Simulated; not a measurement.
# CsCd3As3, PBEsol: a self-consistent calculation at fixed positions

Program: an electronic-structure code (development build), plane waves with its own PAW datasets. The cell is a crystal's, with a point defect. It was generated, and needn't be a real material.

## Input

Lengths are in Å, energies in eV and positions fractional. Keys for the starting density, mixing and convergence are left out.

```yaml
crystal:
  lattice:
    - [4.481648, 0.051515, 0.086491]
    - [0.051515, 4.460842, -0.125994]
    - [0.207375, -0.302089, 10.525572]
  atoms:
    - { symbol: Cs, position: [0.963787, 0.038681, 0.488866] }
    - { symbol: Cd, position: [0.985221, 0.469807, 0.177145] }
    - { symbol: Cd, position: [0.538983, 0.991252, 0.168153] }
    - { symbol: Cd, position: [0.4985, 0.963329, 0.850362] }
    - { symbol: As, position: [0.515222, 0.504844, 0.297902] }
    - { symbol: As, position: [0.487034, 0.480986, 0.702208] }
    - { symbol: As, position: [0.038458, 0.027395, 0.021136] }
kpoints:
  mp_grid: { grid: [4, 4, 2], shift: [0.0, 0.0, 0.5] }
magnetization:
  spin_polarized: false
scf:
  occupations: { method: fermi_dirac }
  lower_state_search: "off"
hamiltonian:
  pseudopotentials: { kind: paw }
  xc: pbesol
basis:
  ecutwfc: 420
```

## Result

- Free energy: -44576.3780 eV per cell, -6368.0540 eV per atom (its zero depends on the PAW datasets)
- Energy extrapolated to zero smearing: -44576.2939 eV per cell
- Valence electrons: 114
- k-points at the start of the run: 16
- Spin: not polarised

Electrons near each atom are the smooth valence density's integral over a sphere (radii in Å: Cs 1.40, Cd 1.40, As 1.40). The spheres may overlap, only waves up to 11 Å⁻¹ are summed, and the values aren't ionic charges.

| Atom | Electrons |
|---|---|
| Cs 1 | 6.69 |
| Cd 2 | 18.94 |
| Cd 3 | 18.86 |
| Cd 4 | 18.70 |
| As 5 | 14.18 |
| As 6 | 13.77 |
| As 7 | 14.04 |

Long-wave Fourier components of the smooth valence density, as its integral over the cell times exp(-iG·r), in electrons:

| h k l | d, Å | Re | Im |
|---|---|---|---|
| 0 0 1 | 10.507 | 27.0 | -20.9 |
| 0 0 2 | 5.253 | -27.6 | -14.5 |
| 1 0 0 | 4.478 | -23.5 | 3.76 |
| 0 1 0 | 4.454 | 8.72 | -2.90 |
| 0 1 -1 | 4.189 | 27.7 | -10.2 |
| 1 0 1 | 4.180 | 10.5 | -17.0 |
| 1 0 -1 | 4.061 | -2.51 | 13.8 |
| 0 1 1 | 4.019 | 20.4 | 11.4 |
| 0 0 3 | 3.502 | -19.5 | 2.87 |
| 0 1 -2 | 3.498 | 35.2 | -11.8 |
| 1 0 2 | 3.477 | 37.3 | -20.1 |
| 1 0 -2 | 3.343 | 31.8 | 11.0 |
| 0 1 2 | 3.305 | 22.1 | 8.09 |
| 1 1 0 | 3.198 | -7.13 | -8.11 |

This state isn't known to be the ground state.
